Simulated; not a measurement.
# Sm2S2, r2SCAN: a self-consistent calculation at fixed positions

Program: an electronic-structure code (development build), plane waves with its own PAW datasets. The cell is a known structure type with other elements put in, at an estimated volume. It was generated, and needn't be a real material.

## Input

Lengths are in Å, energies in eV and positions fractional. Keys for the starting density, mixing and convergence are left out.

```yaml
crystal:
  lattice:
    - [0.0, 2.824321, 2.824321]
    - [2.824321, 0.0, 2.824321]
    - [5.648642, 5.648642, 0.0]
  atoms:
    - { symbol: Sm, position: [0.0, 0.0, 0.0], spin: 5.0 }
    - { symbol: Sm, position: [0.0, 0.0, 0.5], spin: 5.0 }
    - { symbol: S, position: [0.5, 0.5, 0.25] }
    - { symbol: S, position: [0.5, 0.5, 0.75] }
kpoints:
  mp_grid: { grid: [6, 6, 3], shift: [0.0, 0.0, 0.5] }
magnetization:
  spin_polarized: true
scf:
  occupations: { method: fermi_dirac, width: 0.0115 }
hamiltonian:
  pseudopotentials: { kind: paw }
  xc: r2scan
basis:
  ecutwfc: 500
```

## Result

- Free energy: -18337.7132 eV per cell, -4584.4283 eV per atom (its zero depends on the PAW datasets)
- Energy extrapolated to zero smearing: -18337.7126 eV per cell
- Valence electrons: 44
- k-points at the start of the run: 56 (the crystal's symmetry wasn't imposed)
- Spin: collinear
- Total spin moment of the cell: about 11.8 μB

Electrons near each atom are the smooth valence density's integral over a sphere (radii in Å: Sm 1.40, S 1.32). The spheres may overlap, only waves up to 11 Å⁻¹ are summed, and the values aren't ionic charges. The spin moments are the program's own, from other spheres that don't overlap.

| Atom | Electrons | Spin moment, μB |
|---|---|---|
| Sm 1 | 13.83 | 5.61 |
| Sm 2 | 13.83 | 5.61 |
| S 3 | 5.53 | -0.06 |
| S 4 | 5.53 | -0.06 |

Long-wave Fourier components of the smooth valence density, as its integral over the cell times exp(-iG·r), in electrons:

| h k l | d, Å | Re | Im |
|---|---|---|---|
| 0 0 2 | 3.261 | 12.7 | 0.00 |
| 0 1 0 | 3.261 | 12.7 | 0.00 |
| 1 0 0 | 3.261 | 12.7 | 0.00 |
| 1 1 2 | 3.261 | 12.7 | 0.00 |
| 0 1 2 | 2.824 | 21.4 | 0.00 |
| 1 0 2 | 2.824 | 21.4 | 0.00 |
| 1 1 0 | 2.824 | 21.4 | 0.00 |
| 0 1 -2 | 1.997 | 11.9 | 0.00 |
| 1 0 -2 | 1.997 | 11.9 | 0.00 |
| 1 1 4 | 1.997 | 11.9 | 0.00 |
| 1 2 2 | 1.997 | 11.9 | 0.00 |
| 1 -1 0 | 1.997 | 11.9 | 0.00 |
| 2 1 2 | 1.997 | 11.9 | 0.00 |
| 0 1 4 | 1.703 | 7.11 | 0.00 |

This state isn't known to be the ground state. An open f shell has many self-consistent states, and a run often ends in a higher one.
